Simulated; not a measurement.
# CsI, a composed functional: a self-consistent calculation at fixed positions

Program: an electronic-structure code (development build), plane waves with its own PAW datasets. The cell is a known structure type with other elements put in, at an estimated volume. It was generated, and needn't be a real material.

## Input

Lengths are in Å, energies in eV and positions fractional. Keys for the starting density, mixing and convergence are left out.

```yaml
crystal:
  lattice:
    - [0.0, 3.718702, 3.718702]
    - [3.718702, 0.0, 3.718702]
    - [3.718702, 3.718702, 0.0]
  atoms:
    - { symbol: Cs, position: [0.0, 0.0, 0.0] }
    - { symbol: I, position: [0.5, 0.5, 0.5] }
kpoints:
  mp_grid: { grid: [4, 4, 4], shift: [0.0, 0.0, 0.0] }
magnetization:
  spin_polarized: false
scf:
  occupations: { method: methfessel_paxton, width: 0.0161 }
  lower_state_search: "off"
hamiltonian:
  pseudopotentials: { kind: paw }
  xc: { exchange: rpw86, correlation: pbe }
basis:
  ecutwfc: 420
```

## Result

- Free energy: -13294.3230 eV per cell, -6647.1615 eV per atom (its zero depends on the PAW datasets)
- Energy extrapolated to zero smearing: -13294.3230 eV per cell
- Valence electrons: 26
- k-points at the start of the run: 8
- Spin: not polarised

Electrons near each atom are the smooth valence density's integral over a sphere (radii in Å: Cs 1.40, I 1.40). The spheres may overlap, only waves up to 11 Å⁻¹ are summed, and the values aren't ionic charges.

| Atom | Electrons |
|---|---|
| Cs 1 | 6.66 |
| I 2 | 15.14 |

Long-wave Fourier components of the smooth valence density, as its integral over the cell times exp(-iG·r), in electrons:

| h k l | d, Å | Re | Im |
|---|---|---|---|
| 0 0 1 | 4.294 | -7.96 | 0.00 |
| 0 1 0 | 4.294 | -7.96 | 0.00 |
| 1 0 0 | 4.294 | -7.96 | 0.00 |
| 1 1 1 | 4.294 | -7.96 | 0.00 |
| 0 1 1 | 3.719 | 16.2 | 0.00 |
| 1 0 1 | 3.719 | 16.2 | 0.00 |
| 1 1 0 | 3.719 | 16.2 | 0.00 |
| 0 1 -1 | 2.630 | 11.1 | 0.00 |
| 1 0 -1 | 2.630 | 11.1 | 0.00 |
| 1 1 2 | 2.630 | 11.1 | 0.00 |
| 1 2 1 | 2.630 | 11.1 | 0.00 |
| 1 -1 0 | 2.630 | 11.1 | 0.00 |
| 2 1 1 | 2.630 | 11.1 | 0.00 |
| 0 1 2 | 2.243 | -6.21 | 0.00 |

This state isn't known to be the ground state.
